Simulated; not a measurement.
# Pr2Co2AlC, PBE: a self-consistent calculation at fixed positions

Program: an electronic-structure code (development build), plane waves with its own PAW datasets. The cell is strained, with displaced atoms. It was generated, and needn't be a real material.

## Input

Lengths are in Å, energies in eV and positions fractional. Keys for the starting density, mixing and convergence are left out.

```yaml
crystal:
  lattice:
    - [-1.991022, 3.181643, 4.468044]
    - [4.173911, 0.079884, 0.034341]
    - [2.109333, 3.085933, -4.346629]
  atoms:
    - { symbol: Pr, position: [0.207752, 0.702255, 0.803428] }
    - { symbol: Pr, position: [0.814412, 0.283063, 0.235627] }
    - { symbol: Co, position: [0.290187, 0.002425, 0.280472] }
    - { symbol: Co, position: [0.689746, 0.035606, 0.697724] }
    - { symbol: Al, position: [0.506375, 0.493683, 0.530251] }
    - { symbol: C, position: [0.041339, 0.014675, 0.024416] }
kpoints:
  mp_grid: { grid: [4, 5, 4], shift: [0.5, 0.5, 0.0] }
magnetization:
  spin_polarized: false
scf:
  occupations: { method: fermi_dirac }
  lower_state_search: "off"
hamiltonian:
  pseudopotentials: { kind: paw }
  xc: pbe
basis:
  ecutwfc: 420
```

## Result

- Free energy: -24909.7091 eV per cell, -4151.6182 eV per atom (its zero depends on the PAW datasets)
- Energy extrapolated to zero smearing: -24909.2486 eV per cell
- Valence electrons: 67
- k-points at the start of the run: 40
- Spin: not polarised

Electrons near each atom are the smooth valence density's integral over a sphere (radii in Å: Pr 1.40, Co 1.39, Al 1.40, C 1.06). The spheres may overlap, only waves up to 11 Å⁻¹ are summed, and the values aren't ionic charges.

| Atom | Electrons |
|---|---|
| Pr 1 | 10.40 |
| Pr 2 | 10.40 |
| Co 3 | 17.52 |
| Co 4 | 16.85 |
| Al 5 | 2.35 |
| C 6 | 4.04 |

Long-wave Fourier components of the smooth valence density, as its integral over the cell times exp(-iG·r), in electrons:

| h k l | d, Å | Re | Im |
|---|---|---|---|
| 1 0 0 | 5.206 | -1.84 | -1.84 |
| 0 0 1 | 5.019 | -2.34 | -1.17 |
| 1 0 -1 | 4.422 | 19.6 | -1.05 |
| 0 1 0 | 3.795 | 25.8 | -3.84 |
| 1 -1 -1 | 3.750 | 24.9 | 2.96 |
| 0 1 1 | 3.533 | -14.3 | 0.44 |
| 1 -1 0 | 3.413 | -20.4 | -1.03 |
| 1 0 1 | 3.130 | -7.00 | -6.33 |
| 1 1 0 | 2.808 | 5.76 | -0.66 |
| 1 -1 -2 | 2.714 | 8.28 | 1.33 |
| 2 -1 -1 | 2.713 | -0.73 | -2.96 |
| 2 0 -1 | 2.708 | -14.3 | -1.11 |
| 0 1 -1 | 2.691 | 2.33 | 3.18 |
| 1 0 -2 | 2.628 | -9.12 | -0.76 |

This state isn't known to be the ground state.
